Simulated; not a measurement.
# K4P2S8Pd2, r2SCAN: a self-consistent calculation at fixed positions

Program: an electronic-structure code (development build), plane waves with its own PAW datasets. The cell is a known structure type with other elements put in, then strained and with its atoms displaced. It was generated, and needn't be a real material.

## Input

Lengths are in Å, energies in eV and positions fractional. Keys for the starting density, mixing and convergence are left out.

```yaml
crystal:
  lattice:
    - [6.242431, -0.049954, -0.033059]
    - [-0.051723, 6.500033, -0.013354]
    - [-0.473361, -0.015302, 9.150524]
  atoms:
    - { symbol: K, position: [0.450945, 0.242133, 0.829531] }
    - { symbol: K, position: [0.542285, 0.75192, 0.167962] }
    - { symbol: P, position: [0.238756, 0.234155, 0.281868] }
    - { symbol: P, position: [0.740301, 0.75551, 0.729803] }
    - { symbol: S, position: [0.291121, 0.24776, 0.487197] }
    - { symbol: S, position: [0.685146, 0.760823, 0.505394] }
    - { symbol: S, position: [0.907635, 0.999442, 0.765096] }
    - { symbol: S, position: [0.092717, 0.499402, 0.231358] }
    - { symbol: S, position: [0.087328, 0.976315, 0.242851] }
    - { symbol: S, position: [0.901762, 0.492703, 0.761558] }
    - { symbol: Pd, position: [0.002585, 0.509563, 0.992945] }
    - { symbol: Pd, position: [0.001451, 0.995608, 0.011007] }
    - { symbol: K, position: [0.79784, 0.24684, 0.469649] }
    - { symbol: K, position: [0.213787, 0.744934, 0.532467] }
    - { symbol: S, position: [0.521315, 0.243486, 0.184762] }
    - { symbol: S, position: [0.46252, 0.737583, 0.824035] }
kpoints:
  mp_grid: { grid: [3, 3, 2], shift: [0.0, 0.0, 0.0] }
magnetization:
  spin_polarized: false
scf:
  occupations: { method: gaussian, width: 0.0456 }
  lower_state_search: "off"
hamiltonian:
  pseudopotentials: { kind: paw }
  xc: r2scan
basis:
  ecutwfc: 500
```

## Result

- Free energy: -28917.9103 eV per cell, -1807.3694 eV per atom (its zero depends on the PAW datasets)
- Energy extrapolated to zero smearing: -28917.9055 eV per cell
- Valence electrons: 130
- k-points at the start of the run: 10
- Spin: not polarised

Electrons near each atom are the smooth valence density's integral over a sphere (radii in Å: K 1.40, P 1.39, S 1.32, Pd 1.40). The spheres may overlap, only waves up to 11 Å⁻¹ are summed, and the values aren't ionic charges.

| Atom | Electrons |
|---|---|
| K 1 | 7.82 |
| K 2 | 7.83 |
| P 3 | 6.21 |
| P 4 | 6.01 |
| S 5 | 5.68 |
| S 6 | 5.48 |
| S 7 | 5.75 |
| S 8 | 5.66 |
| S 9 | 5.81 |
| S 10 | 5.71 |
| Pd 11 | 17.44 |
| Pd 12 | 17.41 |
| K 13 | 7.88 |
| K 14 | 7.88 |
| S 15 | 5.49 |
| S 16 | 5.54 |

Long-wave Fourier components of the smooth valence density, as its integral over the cell times exp(-iG·r), in electrons:

| h k l | d, Å | Re | Im |
|---|---|---|---|
| 0 0 1 | 9.148 | 19.9 | -0.62 |
| 0 1 0 | 6.499 | 1.09 | 1.98 |
| 1 0 0 | 6.232 | 25.1 | -1.29 |
| 0 1 -1 | 5.309 | 4.95 | 4.23 |
| 1 0 -1 | 5.293 | 30.6 | 0.64 |
| 0 1 1 | 5.288 | -5.91 | -0.36 |
| 1 0 1 | 5.019 | 11.4 | -0.93 |
| 0 0 2 | 4.574 | 15.4 | 0.18 |
| 1 -1 0 | 4.535 | 2.65 | 0.29 |
| 1 1 0 | 4.462 | -2.98 | 0.70 |
| 1 -1 -1 | 4.127 | 1.25 | -0.63 |
| 1 1 -1 | 4.082 | -1.29 | 3.08 |
| 1 -1 1 | 4.002 | 8.05 | -3.73 |
| 1 1 1 | 3.943 | -8.55 | 0.62 |

This state isn't known to be the ground state.
